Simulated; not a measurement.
# S2Rb4, PBE: a self-consistent calculation at fixed positions

Program: an electronic-structure code (development build), plane waves with its own PAW datasets. The cell is a known structure type with other elements put in, at an estimated volume. It was generated, and needn't be a real material.

## Input

Lengths are in Å, energies in eV and positions fractional. Keys for the starting density, mixing and convergence are left out.

```yaml
crystal:
  lattice:
    - [3.048771, 5.280622, 0.0]
    - [-3.048771, 5.280622, 0.0]
    - [0.0, 0.0, 8.368359]
  atoms:
    - { symbol: S, position: [0.3333, 0.3334, 0.25] }
    - { symbol: S, position: [0.6666, 0.6667, 0.75] }
    - { symbol: Rb, position: [0.0, 0.0, 0.0] }
    - { symbol: Rb, position: [0.0, 0.0, 0.5] }
    - { symbol: Rb, position: [0.6667, 0.6666, 0.25] }
    - { symbol: Rb, position: [0.3334, 0.3333, 0.75] }
kpoints:
  mp_grid: { grid: [4, 4, 2], shift: [0.0, 0.0, 0.0] }
magnetization:
  spin_polarized: false
scf:
  occupations: { method: fermi_dirac }
  lower_state_search: "off"
hamiltonian:
  pseudopotentials: { kind: paw }
  xc: pbe
basis:
  ecutwfc: 420
```

## Result

- Free energy: -14878.4215 eV per cell, -2479.7369 eV per atom (its zero depends on the PAW datasets)
- Energy extrapolated to zero smearing: -14878.4208 eV per cell
- Valence electrons: 48
- k-points at the start of the run: 14
- Spin: not polarised

Electrons near each atom are the smooth valence density's integral over a sphere (radii in Å: S 1.32, Rb 1.40). The spheres may overlap, only waves up to 11 Å⁻¹ are summed, and the values aren't ionic charges.

| Atom | Electrons |
|---|---|
| S 1 | 5.10 |
| S 2 | 5.10 |
| Rb 3 | 7.43 |
| Rb 4 | 7.43 |
| Rb 5 | 7.45 |
| Rb 6 | 7.45 |

Long-wave Fourier components of the smooth valence density, as its integral over the cell times exp(-iG·r), in electrons:

| h k l | d, Å | Re | Im |
|---|---|---|---|
| 0 1 0 | 5.281 | 1.48 | 0.00 |
| 1 0 0 | 5.281 | 1.48 | 0.00 |
| 1 1 0 | 5.281 | 1.49 | 0.00 |
| 0 1 1 | 4.466 | 2.71 | 0.01 |
| 0 1 -1 | 4.466 | -2.71 | -0.01 |
| 1 0 1 | 4.466 | 2.71 | -0.01 |
| 1 0 -1 | 4.466 | -2.71 | 0.01 |
| 1 1 1 | 4.466 | -2.71 | 0.00 |
| 1 1 -1 | 4.466 | 2.71 | 0.00 |
| 0 0 2 | 4.184 | -8.38 | 0.00 |
| 0 1 2 | 3.280 | 17.0 | 0.00 |
| 0 1 -2 | 3.280 | 17.0 | 0.00 |
| 1 0 2 | 3.280 | 17.0 | 0.00 |
| 1 0 -2 | 3.280 | 17.0 | 0.00 |

This state isn't known to be the ground state.
